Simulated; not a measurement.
# PdRb2Br6, PBE: a self-consistent calculation at fixed positions

Program: an electronic-structure code (development build), plane waves with its own PAW datasets. The cell is strained, with displaced atoms. It was generated, and needn't be a real material.

## Input

Lengths are in Å, energies in eV and positions fractional. Keys for the starting density, mixing and convergence are left out.

```yaml
crystal:
  lattice:
    - [0.143883, 5.093308, 5.112094]
    - [5.117357, -0.036591, 5.292568]
    - [5.109482, 5.265907, -0.028716]
  atoms:
    - { symbol: Pd, position: [0.990019, 0.008956, 0.996085] }
    - { symbol: Rb, position: [0.24149, 0.244148, 0.257923] }
    - { symbol: Rb, position: [0.742363, 0.754057, 0.748986] }
    - { symbol: Br, position: [0.744445, 0.245594, 0.256328] }
    - { symbol: Br, position: [0.255447, 0.74773, 0.242903] }
    - { symbol: Br, position: [0.245463, 0.752077, 0.760225] }
    - { symbol: Br, position: [0.74502, 0.246975, 0.755021] }
    - { symbol: Br, position: [0.247986, 0.252377, 0.751725] }
    - { symbol: Br, position: [0.752892, 0.74647, 0.252906] }
kpoints:
  mp_grid: { grid: [3, 3, 3], shift: [0.5, 0.5, 0.0] }
magnetization:
  spin_polarized: false
scf:
  occupations: { method: fermi_dirac }
  lower_state_search: "off"
hamiltonian:
  pseudopotentials: { kind: paw }
  xc: pbe
basis:
  ecutwfc: 420
```

## Result

- Free energy: -30215.1609 eV per cell, -3357.2401 eV per atom (its zero depends on the PAW datasets)
- Energy extrapolated to zero smearing: -30215.1336 eV per cell
- Valence electrons: 78
- k-points at the start of the run: 14
- Spin: not polarised

Electrons near each atom are the smooth valence density's integral over a sphere (radii in Å: Pd 1.40, Rb 1.40, Br 1.40). The spheres may overlap, only waves up to 11 Å⁻¹ are summed, and the values aren't ionic charges.

| Atom | Electrons |
|---|---|
| Pd 1 | 17.16 |
| Rb 2 | 7.45 |
| Rb 3 | 7.45 |
| Br 4 | 6.04 |
| Br 5 | 5.99 |
| Br 6 | 6.05 |
| Br 7 | 6.03 |
| Br 8 | 6.00 |
| Br 9 | 6.00 |

Long-wave Fourier components of the smooth valence density, as its integral over the cell times exp(-iG·r), in electrons:

| h k l | d, Å | Re | Im |
|---|---|---|---|
| 0 1 0 | 6.029 | 16.4 | -0.87 |
| 0 0 1 | 6.017 | 16.0 | 0.38 |
| 1 1 1 | 5.979 | 16.2 | 0.47 |
| 1 0 0 | 5.756 | 15.5 | 0.96 |
| 1 1 0 | 5.212 | 12.4 | -0.10 |
| 1 0 1 | 5.193 | 12.3 | 0.51 |
| 0 1 1 | 5.038 | 12.2 | 0.32 |
| 0 1 -1 | 3.756 | 15.7 | -0.56 |
| 1 2 1 | 3.679 | 15.6 | 0.50 |
| 1 1 2 | 3.667 | 15.6 | 0.94 |
| 2 1 1 | 3.606 | 15.3 | 2.21 |
| 1 0 -1 | 3.569 | 15.3 | 0.45 |
| 1 -1 0 | 3.568 | 15.2 | 1.91 |
| 1 2 0 | 3.187 | 12.1 | -0.62 |

This state isn't known to be the ground state.
